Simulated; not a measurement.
# F3KPd, BLYP: a self-consistent calculation at fixed positions

Program: an electronic-structure code (development build), plane waves with its own PAW datasets. The cell is a known structure type with other elements put in, at an estimated volume. It was generated, and needn't be a real material.

## Input

Lengths are in Å, energies in eV and positions fractional. Keys for the starting density, mixing and convergence are left out.

```yaml
crystal:
  lattice:
    - [4.205654, 0.0, 0.0]
    - [0.0, 4.205654, 0.0]
    - [0.0, 0.0, 4.205654]
  atoms:
    - { symbol: F, position: [0.5, 0.0, 0.0] }
    - { symbol: F, position: [0.0, 0.5, 0.0] }
    - { symbol: F, position: [0.0, 0.0, 0.5] }
    - { symbol: K, position: [0.5, 0.5, 0.5] }
    - { symbol: Pd, position: [0.0, 0.0, 0.0] }
kpoints:
  mp_grid: { grid: [4, 4, 4], shift: [0.5, 0.5, 0.5] }
magnetization:
  spin_polarized: false
scf:
  occupations: { method: gaussian, width: 0.291 }
  lower_state_search: "off"
hamiltonian:
  pseudopotentials: { kind: paw }
  xc: blyp
basis:
  ecutwfc: 420
```

## Result

- Free energy: -10964.8086 eV per cell, -2192.9617 eV per atom (its zero depends on the PAW datasets)
- Energy extrapolated to zero smearing: -10964.7914 eV per cell
- Valence electrons: 48
- k-points at the start of the run: 4
- Spin: not polarised

Electrons near each atom are the smooth valence density's integral over a sphere (radii in Å: F 0.96, K 1.40, Pd 1.40). The spheres may overlap, only waves up to 11 Å⁻¹ are summed, and the values aren't ionic charges.

| Atom | Electrons |
|---|---|
| F 1 | 6.70 |
| F 2 | 6.70 |
| F 3 | 6.70 |
| K 4 | 7.79 |
| Pd 5 | 17.26 |

Long-wave Fourier components of the smooth valence density, as its integral over the cell times exp(-iG·r), in electrons:

| h k l | d, Å | Re | Im |
|---|---|---|---|
| 0 0 1 | 4.206 | 13.9 | 0.00 |
| 0 1 0 | 4.206 | 13.9 | 0.00 |
| 1 0 0 | 4.206 | 13.9 | 0.00 |
| 0 1 1 | 2.974 | 11.0 | 0.00 |
| 0 1 -1 | 2.974 | 11.0 | 0.00 |
| 1 0 1 | 2.974 | 11.0 | 0.00 |
| 1 0 -1 | 2.974 | 11.0 | 0.00 |
| 1 1 0 | 2.974 | 11.0 | 0.00 |
| 1 -1 0 | 2.974 | 11.0 | 0.00 |
| 1 1 1 | 2.428 | -8.77 | 0.00 |
| 1 1 -1 | 2.428 | -8.77 | 0.00 |
| 1 -1 1 | 2.428 | -8.77 | 0.00 |
| 1 -1 -1 | 2.428 | -8.77 | 0.00 |
| 0 0 2 | 2.103 | 23.8 | 0.00 |

This state isn't known to be the ground state.
